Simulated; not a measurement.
# Zn21Ti7, PBE: a self-consistent calculation at fixed positions

Program: an electronic-structure code (development build), plane waves with its own PAW datasets. The cell is a slab in vacuum. It was generated, and needn't be a real material.

## Input

Lengths are in Å, energies in eV and positions fractional. Keys for the starting density, mixing and convergence are left out.

```yaml
crystal:
  lattice:
    - [3.927679, 0.0, 0.0]
    - [-0.15114, 5.63442, 0.0]
    - [0.0, 0.0, 27.152073]
  atoms:
    - { symbol: Zn, position: [0.434355, 0.095986, 0.033094] }
    - { symbol: Zn, position: [0.537174, 0.596957, 0.103624] }
    - { symbol: Zn, position: [0.479849, 0.00462, 0.226037] }
    - { symbol: Zn, position: [0.400493, 0.65481, 0.323883] }
    - { symbol: Zn, position: [0.513966, 0.061938, 0.416899] }
    - { symbol: Zn, position: [0.504795, 0.573279, 0.532157] }
    - { symbol: Zn, position: [0.475918, 0.039286, 0.611527] }
    - { symbol: Zn, position: [0.421287, 0.649859, 0.025387] }
    - { symbol: Zn, position: [0.482484, 0.053024, 0.141364] }
    - { symbol: Zn, position: [0.554609, 0.664695, 0.217008] }
    - { symbol: Zn, position: [0.501509, 0.123668, 0.32831] }
    - { symbol: Zn, position: [0.591006, 0.577207, 0.426684] }
    - { symbol: Zn, position: [0.467916, 0.058043, 0.527521] }
    - { symbol: Zn, position: [0.420001, 0.569849, 0.622831] }
    - { symbol: Zn, position: [0.960846, 0.807864, 0.077789] }
    - { symbol: Zn, position: [0.989828, 0.385448, 0.170651] }
    - { symbol: Zn, position: [0.016298, 0.760396, 0.279934] }
    - { symbol: Zn, position: [0.07539, 0.316024, 0.357006] }
    - { symbol: Zn, position: [0.053456, 0.804883, 0.485602] }
    - { symbol: Zn, position: [0.00963, 0.284899, 0.580114] }
    - { symbol: Zn, position: [0.99332, 0.788653, 0.672113] }
    - { symbol: Ti, position: [0.019863, 0.374902, 0.07866] }
    - { symbol: Ti, position: [0.967986, 0.860761, 0.176711] }
    - { symbol: Ti, position: [0.999396, 0.325989, 0.262257] }
    - { symbol: Ti, position: [0.917732, 0.822695, 0.389182] }
    - { symbol: Ti, position: [0.90648, 0.299823, 0.464076] }
    - { symbol: Ti, position: [0.02741, 0.792177, 0.5663] }
    - { symbol: Ti, position: [0.969491, 0.319835, 0.662153] }
kpoints:
  mp_grid: { grid: [5, 3, 1], shift: [0.0, 0.5, 0.0] }
magnetization:
  spin_polarized: false
scf:
  occupations: { method: fermi_dirac, width: 0.1151 }
  lower_state_search: "off"
hamiltonian:
  pseudopotentials: { kind: paw }
  xc: pbe
basis:
  ecutwfc: 420
```

## Result

- Free energy: -87184.0932 eV per cell, -3113.7176 eV per atom (its zero depends on the PAW datasets)
- Energy extrapolated to zero smearing: -87183.6006 eV per cell
- Valence electrons: 336
- k-points at the start of the run: 8
- Spin: not polarised

Electrons near each atom are the smooth valence density's integral over a sphere (radii in Å: Zn 1.40, Ti 1.40). The spheres may overlap, only waves up to 11 Å⁻¹ are summed, and the values aren't ionic charges.

| Atom | Electrons |
|---|---|
| Zn 1 | 11.12 |
| Zn 2 | 11.93 |
| Zn 3 | 12.01 |
| Zn 4 | 11.69 |
| Zn 5 | 11.69 |
| Zn 6 | 11.52 |
| Zn 7 | 11.58 |
| Zn 8 | 11.39 |
| Zn 9 | 11.50 |
| Zn 10 | 12.03 |
| Zn 11 | 11.56 |
| Zn 12 | 11.75 |
| Zn 13 | 11.59 |
| Zn 14 | 11.62 |
| Zn 15 | 11.69 |
| Zn 16 | 11.43 |
| Zn 17 | 11.78 |
| Zn 18 | 11.57 |
| Zn 19 | 11.67 |
| Zn 20 | 11.68 |
| Zn 21 | 11.15 |
| Ti 22 | 11.06 |
| Ti 23 | 11.26 |
| Ti 24 | 10.78 |
| Ti 25 | 11.18 |
| Ti 26 | 10.86 |
| Ti 27 | 11.30 |
| Ti 28 | 10.85 |

Long-wave Fourier components of the smooth valence density, as its integral over the cell times exp(-iG·r), in electrons:

| h k l | d, Å | Re | Im |
|---|---|---|---|
| 0 0 1 | 27.152 | -72.8 | -102 |
| 0 0 2 | 13.576 | 25.2 | -73.8 |
| 0 0 3 | 9.051 | 10.8 | 0.82 |
| 0 0 4 | 6.788 | -24.8 | -22.5 |
| 0 1 0 | 5.634 | 2.59 | 24.8 |
| 0 1 1 | 5.517 | 5.02 | -1.25 |
| 0 1 -1 | 5.517 | -14.1 | 8.03 |
| 0 0 5 | 5.430 | 9.63 | -25.9 |
| 0 1 2 | 5.204 | 8.61 | 4.66 |
| 0 1 -2 | 5.204 | -10.1 | -2.39 |
| 0 1 3 | 4.783 | -7.87 | 0.90 |
| 0 1 -3 | 4.783 | -8.90 | -9.30 |
| 0 0 6 | 4.525 | 1.44 | -14.2 |
| 0 1 4 | 4.335 | 4.00 | 20.3 |

This state isn't known to be the ground state.
